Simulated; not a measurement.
# ReC6K2, a composed functional: a self-consistent calculation at fixed positions

Program: an electronic-structure code (development build), plane waves with its own PAW datasets. The cell is a known structure type with other elements put in, at an estimated volume. It was generated, and needn't be a real material.

## Input

Lengths are in Å, energies in eV and positions fractional. Keys for the starting density, mixing and convergence are left out.

```yaml
crystal:
  lattice:
    - [2.734743, 4.736711, 0.0]
    - [-2.734743, 4.736711, 0.0]
    - [0.0, 0.0, 4.261961]
  atoms:
    - { symbol: Re, position: [0.0, 0.0, 0.0] }
    - { symbol: C, position: [0.3254, 0.8373, 0.2299] }
    - { symbol: C, position: [0.8373, 0.3254, 0.2299] }
    - { symbol: C, position: [0.8373, 0.8373, 0.2299] }
    - { symbol: C, position: [0.1627, 0.1627, 0.7701] }
    - { symbol: C, position: [0.1627, 0.6746, 0.7701] }
    - { symbol: C, position: [0.6746, 0.1627, 0.7701] }
    - { symbol: K, position: [0.3333, 0.3334, 0.2955] }
    - { symbol: K, position: [0.6667, 0.6666, 0.7045] }
kpoints:
  mp_grid: { grid: [2, 2, 3], shift: [0, 0, 0] }
magnetization:
  spin_polarized: false
scf:
  occupations: { method: cold, width: 0.2735 }
hamiltonian:
  pseudopotentials: { kind: paw }
  xc: { exchange: pbesol, correlation: pbesol, exx: { coeff: 0.394 } }
basis:
  ecutwfc: 420
```

## Result

The hybrid ran on the mesh above. Its free energy and density were then corrected to a 4×4×4 mesh, by adding the change that a PBEsol run showed between the two meshes.

- Free energy: -15309.3352 eV per cell, -1701.0372 eV per atom (its zero depends on the PAW datasets)
- Valence electrons: 57
- k-points at the start of the run: 6
- Spin: not polarised

Electrons near each atom are the smooth valence density's integral over a sphere (radii in Å: Re 1.40, C 1.06, K 1.40). The spheres may overlap, only waves up to 11 Å⁻¹ are summed, and the values aren't ionic charges.

| Atom | Electrons |
|---|---|
| Re 1 | 16.16 |
| C 2 | 3.56 |
| C 3 | 3.56 |
| C 4 | 3.56 |
| C 5 | 3.56 |
| C 6 | 3.56 |
| C 7 | 3.56 |
| K 8 | 8.12 |
| K 9 | 8.12 |

Long-wave Fourier components of the smooth valence density, as its integral over the cell times exp(-iG·r), in electrons:

| h k l | d, Å | Re | Im |
|---|---|---|---|
| 0 1 0 | 4.737 | 8.20 | 0.00 |
| 1 0 0 | 4.737 | 8.21 | 0.00 |
| 1 1 0 | 4.737 | 8.21 | 0.00 |
| 0 0 1 | 4.262 | 9.26 | 0.00 |
| 0 1 1 | 3.168 | 5.67 | 0.00 |
| 0 1 -1 | 3.168 | 15.4 | 0.00 |
| 1 0 1 | 3.168 | 5.66 | 0.00 |
| 1 0 -1 | 3.168 | 15.4 | 0.00 |
| 1 1 1 | 3.168 | 15.4 | 0.00 |
| 1 1 -1 | 3.168 | 5.66 | 0.00 |
| 1 2 0 | 2.735 | 12.9 | 0.00 |
| 1 -1 0 | 2.735 | 12.9 | 0.00 |
| 2 1 0 | 2.735 | 12.8 | 0.00 |
| 0 2 0 | 2.368 | -2.50 | 0.00 |

This state isn't known to be the ground state.
